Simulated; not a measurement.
# Mn3O8Ca2, BLYP: a self-consistent calculation at fixed positions

Program: an electronic-structure code (development build), plane waves with its own PAW datasets. The cell is strained, with displaced atoms. It was generated, and needn't be a real material.

## Input

Lengths are in Å, energies in eV and positions fractional. Keys for the starting density, mixing and convergence are left out.

```yaml
crystal:
  lattice:
    - [0.045576, 5.860596, 0.047014]
    - [5.539939, -2.887402, -0.026723]
    - [1.687959, -0.024383, -4.648188]
  atoms:
    - { symbol: Mn, position: [0.260296, 0.964404, 0.035287] }
    - { symbol: Mn, position: [0.757095, 0.027279, 0.057188] }
    - { symbol: O, position: [0.598238, 0.216846, 0.031078] }
    - { symbol: O, position: [0.375234, 0.760537, 0.960189] }
    - { symbol: Ca, position: [0.71595, 0.463878, 0.341058] }
    - { symbol: Ca, position: [0.229958, 0.513752, 0.686641] }
    - { symbol: Mn, position: [0.981382, 0.998358, 0.436256] }
    - { symbol: O, position: [0.332951, 0.248341, 0.591512] }
    - { symbol: O, position: [0.146862, 0.813585, 0.429444] }
    - { symbol: O, position: [0.656362, 0.76384, 0.435158] }
    - { symbol: O, position: [0.849923, 0.222061, 0.615757] }
    - { symbol: O, position: [0.108727, 0.228988, 0.113945] }
    - { symbol: O, position: [0.89278, 0.78537, 0.900159] }
kpoints:
  mp_grid: { grid: [4, 4, 4], shift: [0.0, 0.5, 0.5] }
magnetization:
  spin_polarized: false
scf:
  occupations: { method: fermi_dirac }
  lower_state_search: "off"
hamiltonian:
  pseudopotentials: { kind: paw }
  xc: blyp
basis:
  ecutwfc: 420
```

## Result

- Free energy: -19922.1122 eV per cell, -1532.4702 eV per atom (its zero depends on the PAW datasets)
- Energy extrapolated to zero smearing: -19921.9269 eV per cell
- Valence electrons: 113
- k-points at the start of the run: 32
- Spin: not polarised

Electrons near each atom are the smooth valence density's integral over a sphere (radii in Å: Mn 1.40, O 0.95, Ca 1.40). The spheres may overlap, only waves up to 11 Å⁻¹ are summed, and the values aren't ionic charges.

| Atom | Electrons |
|---|---|
| Mn 1 | 15.34 |
| Mn 2 | 15.39 |
| O 3 | 5.67 |
| O 4 | 5.58 |
| Ca 5 | 8.83 |
| Ca 6 | 8.91 |
| Mn 7 | 16.17 |
| O 8 | 5.61 |
| O 9 | 5.73 |
| O 10 | 5.71 |
| O 11 | 5.63 |
| O 12 | 5.79 |
| O 13 | 5.54 |

Long-wave Fourier components of the smooth valence density, as its integral over the cell times exp(-iG·r), in electrons:

| h k l | d, Å | Re | Im |
|---|---|---|---|
| 0 1 0 | 5.227 | 29.7 | -0.72 |
| 1 0 0 | 5.156 | 12.7 | 0.57 |
| 1 -1 0 | 5.068 | 8.29 | 1.72 |
| 0 0 1 | 4.647 | 5.75 | -9.21 |
| 0 1 1 | 4.274 | 17.7 | -11.7 |
| 1 -1 -1 | 3.780 | -9.52 | 5.50 |
| 1 0 1 | 3.752 | -1.00 | -5.04 |
| 1 0 -1 | 3.213 | -20.7 | -0.07 |
| 1 -1 1 | 3.154 | -24.2 | -4.54 |
| 1 1 0 | 3.022 | 17.2 | 1.96 |
| 0 1 -1 | 3.000 | 14.8 | 11.3 |
| 1 -2 0 | 2.969 | 2.70 | -0.06 |
| 1 1 1 | 2.952 | -16.7 | -5.69 |
| 1 -2 -1 | 2.932 | -27.9 | 0.10 |

This state isn't known to be the ground state.
